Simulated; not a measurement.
# Zn2Se2Cd2Rh4, a composed functional: a self-consistent calculation at fixed positions

Program: an electronic-structure code (development build), plane waves with its own PAW datasets. The cell is a stack of two films. It was generated, and needn't be a real material.

## Input

Lengths are in Å, energies in eV and positions fractional. Keys for the starting density, mixing and convergence are left out.

```yaml
crystal:
  lattice:
    - [4.051264, -0.012794, 0.012882]
    - [-2.014552, -3.500625, 0.003721]
    - [0.044567, -0.040596, 13.899392]
  atoms:
    - { symbol: Zn, position: [0.430437, 0.190377, 0.162219] }
    - { symbol: Zn, position: [0.128305, 0.509436, 0.397645] }
    - { symbol: Se, position: [0.809887, 0.83188, 0.084891] }
    - { symbol: Se, position: [0.44598, 0.169551, 0.336609] }
    - { symbol: Cd, position: [0.8958, 0.169932, 0.559442] }
    - { symbol: Cd, position: [0.201894, 0.786796, 0.776318] }
    - { symbol: Rh, position: [0.233767, 0.805192, 0.601792] }
    - { symbol: Rh, position: [0.580646, 0.495518, 0.822313] }
    - { symbol: Rh, position: [0.899841, 0.15452, 0.731704] }
    - { symbol: Rh, position: [0.220691, 0.826264, 0.944551] }
kpoints:
  mp_grid: { grid: [5, 5, 2], shift: [0.5, 0.5, 0.5] }
magnetization:
  spin_polarized: false
scf:
  occupations: { method: fermi_dirac }
  lower_state_search: "off"
hamiltonian:
  pseudopotentials: { kind: paw }
  xc: { exchange: rpw86, correlation: pbe }
basis:
  ecutwfc: 420
```

## Result

- Free energy: -60084.4332 eV per cell, -6008.4433 eV per atom (its zero depends on the PAW datasets)
- Energy extrapolated to zero smearing: -60084.2467 eV per cell
- Valence electrons: 164
- k-points at the start of the run: 25
- Spin: not polarised

Electrons near each atom are the smooth valence density's integral over a sphere (radii in Å: Zn 1.40, Se 1.40, Cd 1.40, Rh 1.40). The spheres may overlap, only waves up to 11 Å⁻¹ are summed, and the values aren't ionic charges.

| Atom | Electrons |
|---|---|
| Zn 1 | 11.24 |
| Zn 2 | 11.30 |
| Se 3 | 15.04 |
| Se 4 | 15.13 |
| Cd 5 | 19.40 |
| Cd 6 | 20.05 |
| Rh 7 | 16.55 |
| Rh 8 | 16.52 |
| Rh 9 | 16.71 |
| Rh 10 | 16.09 |

Long-wave Fourier components of the smooth valence density, as its integral over the cell times exp(-iG·r), in electrons:

| h k l | d, Å | Re | Im |
|---|---|---|---|
| 0 0 1 | 13.899 | -5.19 | 35.0 |
| 0 0 2 | 6.949 | -13.7 | -1.86 |
| 0 0 3 | 4.633 | -5.90 | -14.9 |
| 1 0 0 | 3.518 | 10.0 | -19.3 |
| 0 1 0 | 3.507 | 20.7 | 5.14 |
| 1 -1 0 | 3.498 | -21.4 | -12.6 |
| 0 0 4 | 3.475 | -13.5 | -32.4 |
| 1 0 1 | 3.417 | -9.83 | 25.1 |
| 0 1 1 | 3.405 | -19.0 | 26.2 |
| 1 0 -1 | 3.403 | -18.8 | -16.2 |
| 0 1 -1 | 3.396 | 20.8 | 24.4 |
| 1 -1 1 | 3.395 | 9.06 | -38.1 |
| 1 -1 -1 | 3.391 | 32.6 | -8.75 |
| 1 0 2 | 3.149 | 34.2 | -11.8 |

This state isn't known to be the ground state.
